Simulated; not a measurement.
# TbB2Ru3, r2SCAN +U: a self-consistent calculation at fixed positions

Program: an electronic-structure code (development build), plane waves with its own PAW datasets. The cell is a known structure type with other elements put in, at an estimated volume. It was generated, and needn't be a real material.

## Input

Lengths are in Å, energies in eV and positions fractional. Keys for the starting density, mixing and convergence are left out.

```yaml
crystal:
  lattice:
    - [5.493893, 0.0, 0.0]
    - [-2.746947, 4.757852, 0.0]
    - [0.0, 0.0, 2.986027]
  atoms:
    - { symbol: Tb, position: [0.0, 0.0, 0.0] }
    - { symbol: B, position: [0.3333, 0.6667, 0.0] }
    - { symbol: B, position: [0.6666, 0.3333, 0.0] }
    - { symbol: Ru, position: [0.5, 0.0, 0.5] }
    - { symbol: Ru, position: [0.5, 0.5, 0.5] }
    - { symbol: Ru, position: [0.0, 0.5, 0.5] }
kpoints:
  mp_grid: { grid: [4, 4, 6], shift: [0.0, 0.0, 0.5] }
magnetization:
  spin_polarized: false
scf:
  occupations: { method: gaussian, width: 0.1726 }
hamiltonian:
  pseudopotentials: { kind: paw }
  xc: r2scan
  hubbard:
    projectors: all-electron-ortho-atomic
    sites: [{ species: Tb, l: f, u_eff: 4.06 }]
basis:
  ecutwfc: 500
```

## Result

- Free energy: -27938.8014 eV per cell, -4656.4669 eV per atom (its zero depends on the PAW datasets)
- Energy extrapolated to zero smearing: -27938.7714 eV per cell
- Valence electrons: 73
- k-points at the start of the run: 48 (the crystal's symmetry wasn't imposed)
- Spin: not polarised

Electrons near each atom are the smooth valence density's integral over a sphere (radii in Å: Tb 1.40, B 1.15, Ru 1.40). The spheres may overlap, only waves up to 11 Å⁻¹ are summed, and the values aren't ionic charges.

| Atom | Electrons |
|---|---|
| Tb 1 | 16.83 |
| B 2 | 3.20 |
| B 3 | 3.20 |
| Ru 4 | 15.57 |
| Ru 5 | 15.57 |
| Ru 6 | 15.57 |

Eigenvalues of the Hubbard occupation matrices (for one spin):

- Tb 1 4f: 0.02 0.02 0.03 1.00 1.00 1.00 1.00

Long-wave Fourier components of the smooth valence density, as its integral over the cell times exp(-iG·r), in electrons:

| h k l | d, Å | Re | Im |
|---|---|---|---|
| 0 1 0 | 4.758 | -0.06 | 0.00 |
| 1 -1 0 | 4.758 | -0.06 | 0.00 |
| 1 0 0 | 4.758 | -0.06 | 0.00 |
| 0 0 1 | 2.986 | -14.6 | 0.00 |
| 1 -2 0 | 2.747 | 4.00 | 0.00 |
| 1 1 0 | 2.747 | 4.00 | 0.00 |
| 2 -1 0 | 2.747 | 4.00 | 0.00 |
| 0 1 1 | 2.529 | 17.0 | 0.00 |
| 0 1 -1 | 2.529 | 17.0 | 0.00 |
| 1 -1 1 | 2.529 | 17.0 | 0.00 |
| 1 -1 -1 | 2.529 | 17.0 | 0.00 |
| 1 0 1 | 2.529 | 17.0 | 0.00 |
| 1 0 -1 | 2.529 | 17.0 | 0.00 |
| 0 2 0 | 2.379 | 30.7 | 0.00 |

This state isn't known to be the ground state.
